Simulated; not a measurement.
# O2S6Na6As2, a composed functional: a self-consistent calculation at fixed positions

Program: an electronic-structure code (development build), plane waves with its own PAW datasets. The cell is a known structure type with other elements put in, at an estimated volume. It was generated, and needn't be a real material.

## Input

Lengths are in Å, energies in eV and positions fractional. Keys for the starting density, mixing and convergence are left out.

```yaml
crystal:
  lattice:
    - [4.73115, 5.743892, 0.0]
    - [4.73115, -5.743892, 0.0]
    - [0.0, 0.0, -5.902235]
  atoms:
    - { symbol: O, position: [0.803, 0.197, 0.3886] }
    - { symbol: O, position: [0.197, 0.803, 0.8886] }
    - { symbol: S, position: [0.6191, 0.3809, 0.7279] }
    - { symbol: S, position: [0.3809, 0.6191, 0.2279] }
    - { symbol: Na, position: [0.315, 0.0834, 0.7505] }
    - { symbol: Na, position: [0.685, 0.9166, 0.2505] }
    - { symbol: Na, position: [0.9166, 0.685, 0.7505] }
    - { symbol: Na, position: [0.0834, 0.315, 0.2505] }
    - { symbol: S, position: [0.6894, 0.9548, 0.7747] }
    - { symbol: S, position: [0.3106, 0.0452, 0.2747] }
    - { symbol: S, position: [0.0452, 0.3106, 0.7747] }
    - { symbol: S, position: [0.9548, 0.6894, 0.2747] }
    - { symbol: As, position: [0.794, 0.206, 0.645] }
    - { symbol: As, position: [0.206, 0.794, 0.145] }
    - { symbol: Na, position: [0.3684, 0.6316, 0.7062] }
    - { symbol: Na, position: [0.6316, 0.3684, 0.2062] }
kpoints:
  mp_grid: { grid: [3, 3, 3], shift: [0.5, 0.5, 0.5] }
magnetization:
  spin_polarized: false
scf:
  occupations: { method: gaussian, width: 0.0239 }
  lower_state_search: "off"
hamiltonian:
  pseudopotentials: { kind: paw }
  xc: { exchange: { rpbe: 0.57, slater: 0.43 }, correlation: lda }
basis:
  ecutwfc: 420
```

## Result

- Free energy: -25147.9198 eV per cell, -1571.7450 eV per atom (its zero depends on the PAW datasets)
- Energy extrapolated to zero smearing: -25147.9198 eV per cell
- Valence electrons: 132
- k-points at the start of the run: 8
- Spin: not polarised

Electrons near each atom are the smooth valence density's integral over a sphere (radii in Å: O 0.95, S 1.32, Na 1.40, As 1.40). The spheres may overlap, only waves up to 11 Å⁻¹ are summed, and the values aren't ionic charges.

| Atom | Electrons |
|---|---|
| O 1 | 6.06 |
| O 2 | 6.06 |
| S 3 | 5.58 |
| S 4 | 5.58 |
| Na 5 | 8.33 |
| Na 6 | 8.33 |
| Na 7 | 8.33 |
| Na 8 | 8.33 |
| S 9 | 5.60 |
| S 10 | 5.60 |
| S 11 | 5.60 |
| S 12 | 5.60 |
| As 13 | 16.50 |
| As 14 | 16.50 |
| Na 15 | 8.30 |
| Na 16 | 8.30 |

Long-wave Fourier components of the smooth valence density, as its integral over the cell times exp(-iG·r), in electrons:

| h k l | d, Å | Re | Im |
|---|---|---|---|
| 0 1 0 | 7.304 | 6.33 | 0.00 |
| 1 0 0 | 7.304 | 6.33 | 0.00 |
| 1 -1 0 | 5.744 | -29.9 | 0.00 |
| 1 1 0 | 4.731 | 24.0 | 0.00 |
| 0 1 1 | 4.591 | 6.15 | 19.0 |
| 0 1 -1 | 4.591 | -6.15 | 19.0 |
| 1 0 1 | 4.591 | -6.15 | -19.0 |
| 1 0 -1 | 4.591 | 6.15 | -19.0 |
| 1 -1 1 | 4.116 | 2.10 | -13.0 |
| 1 -1 -1 | 4.116 | -2.10 | -13.0 |
| 0 2 0 | 3.652 | -29.0 | 0.00 |
| 2 0 0 | 3.652 | -29.0 | 0.00 |
| 1 -2 0 | 3.550 | -18.7 | 0.00 |
| 2 -1 0 | 3.550 | -18.7 | 0.00 |

This state isn't known to be the ground state.
